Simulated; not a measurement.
# Li4Ga4Se8, r2SCAN: a self-consistent calculation at fixed positions

Program: an electronic-structure code (development build), plane waves with its own PAW datasets. The cell is a crystal's, with a point defect. It was generated, and needn't be a real material. It carries a charge of -1 e.

## Input

Lengths are in Å, energies in eV and positions fractional. Keys for the starting density, mixing and convergence are left out.

```yaml
crystal:
  lattice:
    - [6.834273, -0.007454, -0.118323]
    - [-0.008987, 8.426023, 0.153803]
    - [-0.11318, 0.122023, 6.538507]
  atoms:
    - { symbol: Li, position: [0.399075, 0.87928, 0.122745] }
    - { symbol: Li, position: [0.592513, 0.123802, 0.604694] }
    - { symbol: Li, position: [0.081511, 0.375409, 0.613668] }
    - { symbol: Li, position: [0.907621, 0.616553, 0.113596] }
    - { symbol: Ga, position: [0.906549, 0.646018, 0.502661] }
    - { symbol: Se, position: [0.098803, 0.367691, 0.002946] }
    - { symbol: Se, position: [0.595168, 0.128409, 0.006796] }
    - { symbol: Se, position: [0.401824, 0.861806, 0.505961] }
    - { symbol: Se, position: [0.060415, 0.887202, 0.998642] }
    - { symbol: Se, position: [0.933305, 0.116032, 0.489308] }
    - { symbol: Se, position: [0.434209, 0.385771, 0.487178] }
    - { symbol: Se, position: [0.571761, 0.612131, 0.992816] }
    - { symbol: Ga, position: [0.070802, 0.872288, 0.624062] }
    - { symbol: Ga, position: [0.926954, 0.128754, 0.114931] }
    - { symbol: Se, position: [0.426729, 0.38253, 0.111534] }
    - { symbol: Ga, position: [0.558327, 0.630182, 0.620022] }
kpoints:
  mp_grid: { grid: [3, 2, 3], shift: [0.0, 0.5, 0.5] }
magnetization:
  spin_polarized: false
scf:
  occupations: { method: fermi_dirac }
  lower_state_search: "off"
hamiltonian:
  pseudopotentials: { kind: paw }
  xc: r2scan
total_charge: -1
basis:
  ecutwfc: 500
```

## Result

- Free energy: -59808.1842 eV per cell, -3738.0115 eV per atom (its zero depends on the PAW datasets)
- Energy extrapolated to zero smearing: -59808.0825 eV per cell
- Valence electrons: 193
- k-points at the start of the run: 9
- Spin: not polarised

Electrons near each atom are the smooth valence density's integral over a sphere (radii in Å: Li 1.40, Ga 1.40, Se 1.40). The spheres may overlap, only waves up to 11 Å⁻¹ are summed, and the values aren't ionic charges.

| Atom | Electrons |
|---|---|
| Li 1 | 2.79 |
| Li 2 | 2.77 |
| Li 3 | 2.75 |
| Li 4 | 2.82 |
| Ga 5 | 12.05 |
| Se 6 | 15.20 |
| Se 7 | 15.16 |
| Se 8 | 15.21 |
| Se 9 | 15.18 |
| Se 10 | 15.20 |
| Se 11 | 15.16 |
| Se 12 | 15.20 |
| Ga 13 | 12.26 |
| Ga 14 | 12.17 |
| Se 15 | 15.18 |
| Ga 16 | 12.26 |

Long-wave Fourier components of the smooth valence density, as the integral over the cell of the density times exp(-iG·r), in electrons:

| h k l | d, Å | Re | Im |
|---|---|---|---|
| 0 1 0 | 8.422 | -0.09 | -2.48 |
| 1 0 0 | 6.831 | -4.42 | -3.08 |
| 0 0 1 | 6.532 | 5.24 | -2.47 |
| 1 -1 0 | 5.308 | 33.7 | 3.68 |
| 1 1 0 | 5.302 | 34.9 | 2.95 |
| 0 1 1 | 5.256 | -25.0 | -22.0 |
| 0 1 -1 | 5.072 | 17.4 | -24.6 |
| 1 0 -1 | 4.805 | 0.97 | 0.63 |
| 1 0 1 | 4.642 | 0.62 | 2.66 |
| 1 -1 -1 | 4.224 | -3.99 | 8.66 |
| 0 2 0 | 4.211 | 0.69 | 4.83 |
| 1 1 -1 | 4.124 | -12.0 | 13.1 |
| 1 1 1 | 4.109 | 6.29 | 11.8 |
| 1 -1 1 | 4.022 | 9.01 | 5.76 |

This state isn't known to be the ground state.
